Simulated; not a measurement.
# GdS2Tl, a composed functional: a self-consistent calculation at fixed positions

Program: an electronic-structure code (development build), plane waves with its own PAW datasets. The cell is a known structure type with other elements put in, then strained and with its atoms displaced. It was generated, and needn't be a real material.

## Input

Lengths are in Å, energies in eV and positions fractional. Keys for the starting density, mixing and convergence are left out.

```yaml
crystal:
  lattice:
    - [2.042679, 3.537526, 0.021388]
    - [-2.048131, 3.540674, -0.001416]
    - [-2.003182, 1.203079, 7.738203]
  atoms:
    - { symbol: Gd, position: [0.01483, 0.911954, 0.014475], spin: 7.0 }
    - { symbol: S, position: [0.21605, 0.504658, 0.804051] }
    - { symbol: S, position: [0.797874, 0.466198, 0.207491] }
    - { symbol: Tl, position: [0.513774, 0.004051, 0.507731] }
kpoints:
  mp_grid: { grid: [3, 3, 1], shift: [0, 0, 0] }
magnetization:
  spin_polarized: true
scf:
  occupations: { method: fermi_dirac }
hamiltonian:
  pseudopotentials: { kind: paw }
  xc:
    exchange: pbe
    correlation: pbe
    exx: { coeff: 0.382, omega: 0.101 }
basis:
  ecutwfc: 420
```

## Result

The hybrid ran on the mesh above. Its free energy and density were then corrected to a 5×5×3 mesh, by adding the change that a PBE run showed between the two meshes.

- Free energy: -22597.8858 eV per cell, -5649.4715 eV per atom (its zero depends on the PAW datasets)
- Valence electrons: 43
- k-points at the start of the run: 5
- Spin: collinear
- Total spin moment of the cell: about 7.0 μB

Electrons near each atom are the smooth valence density's integral over a sphere (radii in Å: Gd 1.40, S 1.32, Tl 1.40). The spheres may overlap, only waves up to 11 Å⁻¹ are summed, and the values aren't ionic charges. The spin moments are the program's own, from other spheres that don't overlap.

| Atom | Electrons | Spin moment, μB |
|---|---|---|
| Gd 1 | 15.61 | 6.96 |
| S 2 | 5.38 | -0.03 |
| S 3 | 5.40 | -0.04 |
| Tl 4 | 11.12 | 0.00 |

Long-wave Fourier components of the smooth valence density, as its integral over the cell times exp(-iG·r), in electrons:

| h k l | d, Å | Re | Im |
|---|---|---|---|
| 0 0 1 | 7.746 | 7.75 | -1.00 |
| 0 0 2 | 3.873 | 14.5 | -2.62 |
| 1 0 0 | 3.505 | 5.35 | -0.47 |
| 0 1 1 | 3.500 | -0.47 | 5.63 |
| 1 1 0 | 3.496 | 1.48 | 6.00 |
| 0 1 0 | 3.396 | 11.0 | 5.23 |
| 1 1 1 | 3.391 | 11.9 | 2.83 |
| 1 0 -1 | 3.374 | 13.6 | -0.28 |
| 1 0 1 | 3.039 | 22.8 | -3.31 |
| 0 1 2 | 3.016 | 20.6 | 2.96 |
| 1 1 -1 | 3.015 | 20.7 | 5.37 |
| 0 1 -1 | 2.828 | 0.43 | 5.69 |
| 1 1 2 | 2.823 | 0.88 | 4.14 |
| 1 0 -2 | 2.799 | -0.32 | 0.69 |

This state isn't known to be the ground state.
